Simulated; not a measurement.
# I2Sr, PBE: a self-consistent calculation at fixed positions

Program: an electronic-structure code (development build), plane waves with its own PAW datasets. The cell is a known structure type with other elements put in, then strained and with its atoms displaced. It was generated, and needn't be a real material.

## Input

Lengths are in Å, energies in eV and positions fractional. Keys for the starting density, mixing and convergence are left out.

```yaml
crystal:
  lattice:
    - [4.807759, -0.048805, -0.011812]
    - [-2.446146, 4.052587, -0.094606]
    - [-0.013493, -0.132586, 5.610204]
  atoms:
    - { symbol: I, position: [0.329797, 0.649065, 0.523795] }
    - { symbol: I, position: [0.710555, 0.332871, 0.475954] }
    - { symbol: Sr, position: [0.018829, 0.007948, 0.00801] }
kpoints:
  mp_grid: { grid: [5, 5, 3], shift: [0.5, 0.5, 0.5] }
magnetization:
  spin_polarized: false
scf:
  occupations: { method: fermi_dirac }
  lower_state_search: "off"
hamiltonian:
  pseudopotentials: { kind: paw }
  xc: pbe
basis:
  ecutwfc: 420
```

## Result

- Free energy: -18567.9750 eV per cell, -6189.3250 eV per atom (its zero depends on the PAW datasets)
- Energy extrapolated to zero smearing: -18567.9382 eV per cell
- Valence electrons: 44
- k-points at the start of the run: 38
- Spin: not polarised

Electrons near each atom are the smooth valence density's integral over a sphere (radii in Å: I 1.40, Sr 1.40). The spheres may overlap, only waves up to 11 Å⁻¹ are summed, and the values aren't ionic charges.

| Atom | Electrons |
|---|---|
| I 1 | 15.32 |
| I 2 | 15.32 |
| Sr 3 | 7.92 |

Long-wave Fourier components of the smooth valence density, as its integral over the cell times exp(-iG·r), in electrons:

| h k l | d, Å | Re | Im |
|---|---|---|---|
| 0 0 1 | 5.605 | -20.9 | -0.41 |
| 1 -1 0 | 4.165 | -8.27 | 2.26 |
| 1 0 0 | 4.090 | -3.09 | 0.45 |
| 0 1 0 | 4.024 | -7.54 | -1.08 |
| 1 -1 1 | 3.376 | 14.9 | -2.42 |
| 1 0 -1 | 3.351 | 10.0 | -0.97 |
| 0 1 -1 | 3.347 | 19.7 | 0.82 |
| 1 -1 -1 | 3.311 | 20.0 | -2.87 |
| 1 0 1 | 3.258 | 15.7 | -2.20 |
| 0 1 1 | 3.196 | 13.6 | 0.01 |
| 0 0 2 | 2.803 | 22.3 | -0.40 |
| 2 -1 0 | 2.404 | 18.4 | -5.46 |
| 1 -2 0 | 2.364 | 18.8 | -3.85 |
| 0 1 -2 | 2.354 | -8.81 | -0.49 |

This state isn't known to be the ground state.
